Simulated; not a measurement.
# Ir2S4, PBE with spin-orbit coupling: a self-consistent calculation at fixed positions

Program: an electronic-structure code (development build), plane waves with its own PAW datasets. The cell is a known structure type with other elements put in, at an estimated volume. It was generated, and needn't be a real material.

## Input

Lengths are in Å, energies in eV and positions fractional. Keys for the starting density, mixing and convergence are left out.

```yaml
crystal:
  lattice:
    - [5.700488, 0.0, 0.0]
    - [0.0, 5.700488, 0.0]
    - [0.0, 0.0, 3.996706]
  atoms:
    - { symbol: Ir, position: [0.0, 0.0, 0.0], spin: 1, spin_axis: [0.44721, 0.0, 0.89443] }
    - { symbol: Ir, position: [0.5, 0.5, 0.5], spin: 1, spin_axis: [0.44721, 0.0, -0.89443] }
    - { symbol: S, position: [0.3077, 0.3077, 0.0] }
    - { symbol: S, position: [0.1923, 0.8077, 0.5] }
    - { symbol: S, position: [0.6923, 0.6923, 0.0] }
    - { symbol: S, position: [0.8077, 0.1923, 0.5] }
kpoints:
  mp_grid: { grid: [3, 3, 5], shift: [0.0, 0.0, 0.0] }
magnetization:
  noncollinear: true
  spin_orbit: true
scf:
  occupations: { method: cold, width: 0.0233 }
hamiltonian:
  pseudopotentials: { kind: paw_fr }
  xc: pbe
basis:
  ecutwfc: 420
```

## Result

- Free energy: -27542.2994 eV per cell, -4590.3832 eV per atom (its zero depends on the PAW datasets)
- Energy extrapolated to zero smearing: -27542.2992 eV per cell
- Valence electrons: 58
- k-points at the start of the run: 16
- Spin: spinor wavefunctions, with every site's spin moment under 0.01 μB

Electrons near each atom are the smooth valence density's integral over a sphere (radii in Å: Ir 1.40, S 1.32). The spheres may overlap, only waves up to 11 Å⁻¹ are summed, and the values aren't ionic charges.

| Atom | Electrons |
|---|---|
| Ir 1 | 15.70 |
| Ir 2 | 15.70 |
| S 3 | 5.20 |
| S 4 | 5.20 |
| S 5 | 5.20 |
| S 6 | 5.20 |

Long-wave Fourier components of the smooth valence density, as its integral over the cell times exp(-iG·r), in electrons:

| h k l | d, Å | Re | Im |
|---|---|---|---|
| 1 1 0 | 4.031 | 26.3 | 0.00 |
| 1 -1 0 | 4.031 | 26.3 | 0.00 |
| 0 1 1 | 3.272 | 17.1 | 0.00 |
| 0 1 -1 | 3.272 | 17.1 | 0.00 |
| 1 0 1 | 3.272 | 17.1 | 0.00 |
| 1 0 -1 | 3.272 | 17.1 | 0.00 |
| 0 2 0 | 2.850 | 11.9 | 0.00 |
| 2 0 0 | 2.850 | 11.9 | 0.00 |
| 1 1 1 | 2.838 | -7.99 | 0.00 |
| 1 1 -1 | 2.838 | -7.99 | 0.00 |
| 1 -1 1 | 2.838 | 7.99 | 0.00 |
| 1 -1 -1 | 2.838 | 7.99 | 0.00 |
| 1 2 0 | 2.549 | 4.54 | 0.00 |
| 1 -2 0 | 2.549 | -4.54 | 0.00 |

This state isn't known to be the ground state.
